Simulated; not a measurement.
# Li15F16, r2SCAN: a self-consistent calculation at fixed positions

Program: an electronic-structure code (development build), plane waves with its own PAW datasets. The cell is a crystal's, with a point defect. It was generated, and needn't be a real material.

## Input

Lengths are in Å, energies in eV and positions fractional. Keys for the starting density, mixing and convergence are left out.

```yaml
crystal:
  lattice:
    - [-4.07876769, 4.07876769, 4.07876769]
    - [4.07876769, -4.07876769, 4.07876769]
    - [4.07876769, 4.07876769, -4.07876769]
  atoms:
    - { symbol: Li, position: [0.0, 0.25, 0.75] }
    - { symbol: Li, position: [0.0, 0.5, 0.5] }
    - { symbol: Li, position: [0.0, 0.75, 0.25] }
    - { symbol: Li, position: [0.25, 0.0, 0.75] }
    - { symbol: Li, position: [0.25, 0.25, 0.5] }
    - { symbol: Li, position: [0.25, 0.5, 0.25] }
    - { symbol: Li, position: [0.25, 0.75, 0.0] }
    - { symbol: Li, position: [0.5, 0.0, 0.5] }
    - { symbol: Li, position: [0.5, 0.25, 0.25] }
    - { symbol: Li, position: [0.5, 0.5, 0.0] }
    - { symbol: Li, position: [0.5, 0.75, 0.75] }
    - { symbol: Li, position: [0.75, 0.0, 0.25] }
    - { symbol: Li, position: [0.75, 0.25, 0.0] }
    - { symbol: Li, position: [0.75, 0.5, 0.75] }
    - { symbol: Li, position: [0.75, 0.75, 0.5] }
    - { symbol: F, position: [0.5, 0.5, 0.5] }
    - { symbol: F, position: [0.5, 0.75, 0.25] }
    - { symbol: F, position: [0.5, 0.0, 0.0] }
    - { symbol: F, position: [0.5, 0.25, 0.75] }
    - { symbol: F, position: [0.75, 0.5, 0.25] }
    - { symbol: F, position: [0.743742076, 0.743742076, 0.0], spin: 0.1667 }
    - { symbol: F, position: [0.743742076, 0.0, 0.743742076], spin: 0.1667 }
    - { symbol: F, position: [0.75, 0.25, 0.5] }
    - { symbol: F, position: [0.0, 0.5, 0.0] }
    - { symbol: F, position: [0.0, 0.743742076, 0.743742076], spin: 0.1667 }
    - { symbol: F, position: [0.0, 0.0, 0.5] }
    - { symbol: F, position: [0.0, 0.256257924, 0.256257924], spin: 0.1667 }
    - { symbol: F, position: [0.25, 0.5, 0.75] }
    - { symbol: F, position: [0.25, 0.75, 0.5] }
    - { symbol: F, position: [0.256257924, 0.0, 0.256257924], spin: 0.1667 }
    - { symbol: F, position: [0.256257924, 0.256257924, 0.0], spin: 0.1667 }
kpoints:
  mp_grid: { grid: [3, 3, 3], shift: [0.5, 0.5, 0.5] }
magnetization:
  spin_polarized: true
scf:
  occupations: { method: fermi_dirac, width: 0.0824 }
hamiltonian:
  pseudopotentials: { kind: paw }
  xc: r2scan
basis:
  ecutwfc: 500
```

## Result

- Free energy: -16080.5594 eV per cell, -518.7277 eV per atom (its zero depends on the PAW datasets)
- Energy extrapolated to zero smearing: -16080.4485 eV per cell
- Valence electrons: 157
- k-points at the start of the run: 4
- Spin: collinear
- Total spin moment of the cell: about 0.8 μB

Electrons near each atom are the smooth valence density's integral over a sphere (radii in Å: Li 1.40, F 0.96). The spheres may overlap, only waves up to 11 Å⁻¹ are summed, and the values aren't ionic charges. The spin moments are the program's own, from other spheres that don't overlap.

| Atom | Electrons | Spin moment, μB |
|---|---|---|
| Li 1 | 3.41 | 0.00 |
| Li 2 | 3.54 | 0.00 |
| Li 3 | 3.41 | 0.00 |
| Li 4 | 3.41 | 0.00 |
| Li 5 | 3.41 | 0.00 |
| Li 6 | 3.41 | 0.00 |
| Li 7 | 3.41 | 0.00 |
| Li 8 | 3.54 | 0.00 |
| Li 9 | 3.41 | 0.00 |
| Li 10 | 3.54 | 0.00 |
| Li 11 | 3.41 | 0.00 |
| Li 12 | 3.41 | 0.00 |
| Li 13 | 3.41 | 0.00 |
| Li 14 | 3.41 | 0.00 |
| Li 15 | 3.41 | 0.00 |
| F 16 | 6.77 | 0.01 |
| F 17 | 6.76 | 0.03 |
| F 18 | 6.77 | 0.01 |
| F 19 | 6.76 | 0.03 |
| F 20 | 6.76 | 0.03 |
| F 21 | 6.71 | 0.11 |
| F 22 | 6.71 | 0.11 |
| F 23 | 6.76 | 0.03 |
| F 24 | 6.77 | 0.01 |
| F 25 | 6.71 | 0.11 |
| F 26 | 6.77 | 0.01 |
| F 27 | 6.71 | 0.11 |
| F 28 | 6.76 | 0.03 |
| F 29 | 6.76 | 0.03 |
| F 30 | 6.71 | 0.11 |
| F 31 | 6.71 | 0.11 |

Long-wave Fourier components of the smooth valence density, as the integral over the cell of the density times exp(-iG·r), in electrons:

| h k l | d, Å | Re | Im |
|---|---|---|---|
| 0 0 1 | 5.768 | -3.45 | 0.00 |
| 0 1 0 | 5.768 | -3.45 | 0.00 |
| 0 1 -1 | 5.768 | -3.45 | 0.00 |
| 1 0 0 | 5.768 | -3.45 | 0.00 |
| 1 0 -1 | 5.768 | -3.45 | 0.00 |
| 1 -1 0 | 5.768 | -3.45 | 0.00 |
| 1 1 -1 | 4.079 | -2.10 | 0.00 |
| 1 -1 1 | 4.079 | -2.10 | 0.00 |
| 1 -1 -1 | 4.079 | -2.10 | 0.00 |
| 0 1 1 | 3.330 | -2.78 | 0.00 |
| 0 1 -2 | 3.330 | -2.78 | 0.00 |
| 0 2 -1 | 3.330 | -2.78 | 0.00 |
| 1 0 1 | 3.330 | -2.78 | 0.00 |
| 1 0 -2 | 3.330 | -2.78 | 0.00 |

This state isn't known to be the ground state.
